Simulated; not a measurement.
# C2H5, revPBE0: a self-consistent calculation at fixed positions

Program: an electronic-structure code (development build), plane waves with its own PAW datasets. The system is an isolated atom, molecule or cluster in a periodic box.

## Input

Lengths are in Å, energies in eV and positions fractional. Keys for the starting density, mixing and convergence are left out.

```yaml
crystal:
  lattice:
    - [11.726798, 0.0, 0.0]
    - [0.0, 10.640874, 0.0]
    - [0.0, 0.0, 10.755653]
  atoms:
    - { symbol: C, position: [0.554787614, 0.508877414, 0.590855856], spin: 1.0 }
    - { symbol: C, position: [0.466009194, 0.489220195, 0.490782572] }
    - { symbol: H, position: [0.615934585, 0.436351089, 0.579653657] }
    - { symbol: H, position: [0.591253788, 0.602989017, 0.588170916] }
    - { symbol: H, position: [0.384065415, 0.52272562, 0.523437196] }
    - { symbol: H, position: [0.487764819, 0.546423448, 0.409144144] }
    - { symbol: H, position: [0.459021862, 0.397010983, 0.46363936] }
kpoints:
  mp_grid: { grid: [1, 1, 1], shift: [0, 0, 0] }
magnetization:
  spin_polarized: true
scf:
  occupations: { method: fermi_dirac }
hamiltonian:
  pseudopotentials: { kind: paw }
  xc: revpbe0
basis:
  ecutwfc: 420
```

## Result

- Free energy: -582.7119 eV per cell, -83.2446 eV per atom (its zero depends on the PAW datasets)
- Valence electrons: 13
- k-points at the start of the run: 1
- Spin: collinear
- Total spin moment of the cell: about 1.0 μB

Electrons near each atom are the smooth valence density's integral over a sphere (radii in Å: C 1.06, H 0.66). The spheres may overlap, only waves up to 11 Å⁻¹ are summed, and the values aren't ionic charges. The spin moments are the program's own, from other spheres that don't overlap.

| Atom | Electrons | Spin moment, μB |
|---|---|---|
| C 1 | 4.28 | 0.17 |
| C 2 | 4.73 | 0.00 |
| H 3 | 0.92 | 0.00 |
| H 4 | 0.88 | 0.00 |
| H 5 | 0.89 | 0.01 |
| H 6 | 0.87 | 0.02 |
| H 7 | 0.97 | 0.00 |

Long-wave Fourier components of the smooth valence density, as its integral over the cell times exp(-iG·r), in electrons:

| h k l | d, Å | Re | Im |
|---|---|---|---|
| 1 0 0 | 11.727 | -11.6 | 0.68 |
| 0 0 1 | 10.756 | -11.4 | 2.28 |
| 0 1 0 | 10.641 | -12.0 | -0.01 |
| 1 0 1 | 7.926 | 8.86 | -2.19 |
| 1 0 -1 | 7.926 | 11.5 | 1.55 |
| 1 1 0 | 7.880 | 10.5 | -0.54 |
| 1 -1 0 | 7.880 | 10.9 | -0.60 |
| 0 1 1 | 7.564 | 10.3 | -2.00 |
| 0 1 -1 | 7.564 | 10.8 | 2.21 |
| 1 1 1 | 6.357 | -7.81 | 1.81 |
| 1 1 -1 | 6.357 | -10.6 | -1.57 |
| 1 -1 1 | 6.357 | -8.63 | 2.15 |
| 1 -1 -1 | 6.357 | -10.5 | -1.42 |
| 2 0 0 | 5.863 | 8.10 | -0.98 |

This state isn't known to be the ground state.
